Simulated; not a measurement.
# ThGa2, PBE: a self-consistent calculation at fixed positions

Program: an electronic-structure code (development build), plane waves with its own PAW datasets. The cell is a known structure type with other elements put in, at an estimated volume. It was generated, and needn't be a real material.

## Input

Lengths are in Å, energies in eV and positions fractional. Keys for the starting density, mixing and convergence are left out.

```yaml
crystal:
  lattice:
    - [4.252213, 0.0, 0.0]
    - [-2.126107, 3.68253, 0.0]
    - [0.0, 0.0, 4.165619]
  atoms:
    - { symbol: Th, position: [0.0, 0.0, 0.0] }
    - { symbol: Ga, position: [0.3333, 0.6667, 0.5] }
    - { symbol: Ga, position: [0.6666, 0.3333, 0.5] }
kpoints:
  mp_grid: { grid: [5, 5, 4], shift: [0.0, 0.0, 0.5] }
magnetization:
  spin_polarized: false
scf:
  occupations: { method: fermi_dirac, width: 0.0184 }
  lower_state_search: "off"
hamiltonian:
  pseudopotentials: { kind: paw }
  xc: pbe
basis:
  ecutwfc: 420
```

## Result

- Free energy: -20801.5826 eV per cell, -6933.8609 eV per atom (its zero depends on the PAW datasets)
- Energy extrapolated to zero smearing: -20801.5823 eV per cell
- Valence electrons: 38
- k-points at the start of the run: 18
- Spin: not polarised

Electrons near each atom are the smooth valence density's integral over a sphere (radii in Å: Th 1.40, Ga 1.40). The spheres may overlap, only waves up to 11 Å⁻¹ are summed, and the values aren't ionic charges.

| Atom | Electrons |
|---|---|
| Th 1 | 8.47 |
| Ga 2 | 12.39 |
| Ga 3 | 12.39 |

Long-wave Fourier components of the smooth valence density, as its integral over the cell times exp(-iG·r), in electrons:

| h k l | d, Å | Re | Im |
|---|---|---|---|
| 0 0 1 | 4.166 | -14.7 | 0.00 |
| 0 1 0 | 3.683 | -4.73 | 0.00 |
| 1 -1 0 | 3.683 | -4.73 | 0.00 |
| 1 0 0 | 3.683 | -4.73 | 0.00 |
| 0 1 1 | 2.759 | 11.7 | 0.00 |
| 0 1 -1 | 2.759 | 11.7 | 0.00 |
| 1 0 1 | 2.759 | 11.7 | 0.00 |
| 1 0 -1 | 2.759 | 11.7 | 0.00 |
| 1 -1 1 | 2.759 | 11.7 | 0.00 |
| 1 -1 -1 | 2.759 | 11.7 | 0.00 |
| 1 -2 0 | 2.126 | 15.9 | 0.00 |
| 1 1 0 | 2.126 | 15.9 | 0.00 |
| 2 -1 0 | 2.126 | 15.9 | 0.01 |
| 0 0 2 | 2.083 | 15.5 | 0.00 |

This state isn't known to be the ground state.
